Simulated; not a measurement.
# Mn2Cl4, PBE +U: a self-consistent calculation at fixed positions

Program: an electronic-structure code (development build), plane waves with its own PAW datasets. The cell is a known structure type with other elements put in, at an estimated volume. It was generated, and needn't be a real material.

## Input

Lengths are in Å, energies in eV and positions fractional. Keys for the starting density, mixing and convergence are left out.

```yaml
crystal:
  lattice:
    - [5.97312968, 0.0, 0.0]
    - [0.0, 5.97312968, 0.0]
    - [0.0, 0.0, 3.92644681]
  atoms:
    - { symbol: Mn, position: [0.0, 0.0, 0.0], spin: 5.0 }
    - { symbol: Mn, position: [0.5, 0.5, 0.5], spin: -5.0 }
    - { symbol: Cl, position: [0.304, 0.304, 0.0] }
    - { symbol: Cl, position: [0.696, 0.696, 0.0] }
    - { symbol: Cl, position: [0.804, 0.196, 0.5] }
    - { symbol: Cl, position: [0.196, 0.804, 0.5] }
kpoints:
  mp_grid: { grid: [3, 3, 5], shift: [0.0, 0.0, 0.5] }
magnetization:
  spin_polarized: true
scf:
  occupations: { method: fermi_dirac, width: 0.0102 }
hamiltonian:
  pseudopotentials: { kind: paw }
  xc: pbe
  hubbard:
    projectors: all-electron-ortho-atomic
    sites: [{ species: Mn, l: d, u_eff: 4.84 }]
basis:
  ecutwfc: 420
```

## Result

- Free energy: -12120.6468 eV per cell, -2020.1078 eV per atom (its zero depends on the PAW datasets)
- Energy extrapolated to zero smearing: -12120.6468 eV per cell
- Valence electrons: 58
- k-points at the start of the run: 12
- Spin: collinear
- Total spin moment of the cell: about 0.0 μB

Electrons near each atom are the smooth valence density's integral over a sphere (radii in Å: Mn 1.40, Cl 1.28). The spheres may overlap, only waves up to 11 Å⁻¹ are summed, and the values aren't ionic charges. The spin moments are the program's own, from other spheres that don't overlap.

| Atom | Electrons | Spin moment, μB |
|---|---|---|
| Mn 1 | 13.74 | 4.53 |
| Mn 2 | 13.74 | -4.53 |
| Cl 3 | 6.27 | -0.01 |
| Cl 4 | 6.27 | -0.01 |
| Cl 5 | 6.27 | 0.01 |
| Cl 6 | 6.27 | 0.01 |

Long-wave Fourier components of the smooth valence density, as its integral over the cell times exp(-iG·r), in electrons:

| h k l | d, Å | Re | Im |
|---|---|---|---|
| 1 1 0 | 4.224 | 26.0 | 0.00 |
| 1 -1 0 | 4.224 | 26.0 | 0.00 |
| 0 1 1 | 3.281 | 16.2 | 0.00 |
| 0 1 -1 | 3.281 | 16.2 | 0.00 |
| 1 0 1 | 3.281 | 16.2 | 0.00 |
| 1 0 -1 | 3.281 | 16.2 | 0.00 |
| 0 2 0 | 2.987 | 9.66 | 0.00 |
| 2 0 0 | 2.987 | 9.66 | 0.00 |
| 1 1 1 | 2.876 | -11.8 | 0.00 |
| 1 1 -1 | 2.876 | -11.8 | 0.00 |
| 1 -1 1 | 2.876 | 11.8 | 0.00 |
| 1 -1 -1 | 2.876 | 11.8 | 0.00 |
| 1 2 0 | 2.671 | 6.95 | 0.00 |
| 1 -2 0 | 2.671 | -6.95 | 0.00 |

This state isn't known to be the ground state.
